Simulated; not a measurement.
# Pt4Eu4P3, PBE: a self-consistent calculation at fixed positions

Program: an electronic-structure code (development build), plane waves with its own PAW datasets. The cell is a crystal's, with a point defect. It was generated, and needn't be a real material.

## Input

Lengths are in Å, energies in eV and positions fractional. Keys for the starting density, mixing and convergence are left out.

```yaml
crystal:
  lattice:
    - [6.756444, 0.151618, -0.094454]
    - [0.151618, 6.531131, 0.00463]
    - [-0.094454, 0.00463, 6.671316]
  atoms:
    - { symbol: Pt, position: [0.39033, 0.407714, 0.447961] }
    - { symbol: Pt, position: [0.114097, 0.617435, 0.965503] }
    - { symbol: Pt, position: [0.89648, 0.121773, 0.546303] }
    - { symbol: Pt, position: [0.62318, 0.870509, 0.081658] }
    - { symbol: Eu, position: [0.124776, 0.130518, 0.141433] }
    - { symbol: Eu, position: [0.349339, 0.933513, 0.594795] }
    - { symbol: Eu, position: [0.634699, 0.387446, 0.837885] }
    - { symbol: Eu, position: [0.88801, 0.626199, 0.337967] }
    - { symbol: P, position: [0.828285, 0.785728, 0.857442] }
    - { symbol: P, position: [0.677822, 0.237156, 0.354588] }
    - { symbol: P, position: [0.153164, 0.351026, 0.718923] }
kpoints:
  mp_grid: { grid: [3, 3, 3], shift: [0.0, 0.5, 0.5] }
magnetization:
  spin_polarized: false
scf:
  occupations: { method: fermi_dirac }
  lower_state_search: "off"
hamiltonian:
  pseudopotentials: { kind: paw }
  xc: pbe
basis:
  ecutwfc: 420
```

## Result

- Free energy: -87405.3328 eV per cell, -7945.9393 eV per atom (its zero depends on the PAW datasets)
- Energy extrapolated to zero smearing: -87403.5259 eV per cell
- Valence electrons: 155
- k-points at the start of the run: 14
- Spin: not polarised

Electrons near each atom are the smooth valence density's integral over a sphere (radii in Å: Pt 1.40, Eu 1.40, P 1.39). The spheres may overlap, only waves up to 11 Å⁻¹ are summed, and the values aren't ionic charges.

| Atom | Electrons |
|---|---|
| Pt 1 | 16.97 |
| Pt 2 | 16.99 |
| Pt 3 | 17.19 |
| Pt 4 | 17.02 |
| Eu 5 | 14.64 |
| Eu 6 | 14.64 |
| Eu 7 | 14.66 |
| Eu 8 | 14.70 |
| P 9 | 4.99 |
| P 10 | 5.23 |
| P 11 | 4.54 |

Long-wave Fourier components of the smooth valence density, as its integral over the cell times exp(-iG·r), in electrons:

| h k l | d, Å | Re | Im |
|---|---|---|---|
| 1 0 0 | 6.749 | 6.80 | 2.35 |
| 0 0 1 | 6.669 | -4.54 | -4.31 |
| 0 1 0 | 6.526 | -2.00 | -4.58 |
| 1 0 -1 | 4.812 | 3.09 | 12.5 |
| 1 1 0 | 4.802 | -3.62 | 3.84 |
| 1 0 1 | 4.678 | 6.97 | -4.44 |
| 0 1 1 | 4.670 | 1.40 | 18.4 |
| 0 1 -1 | 4.659 | -9.95 | 23.7 |
| 1 -1 0 | 4.588 | 4.67 | -0.62 |
| 1 1 -1 | 3.932 | -18.4 | -18.4 |
| 1 1 1 | 3.864 | -16.9 | 23.8 |
| 1 -1 -1 | 3.817 | -12.1 | 17.4 |
| 1 -1 1 | 3.744 | -3.58 | -13.0 |
| 2 0 0 | 3.374 | 1.02 | -3.11 |

This state isn't known to be the ground state.
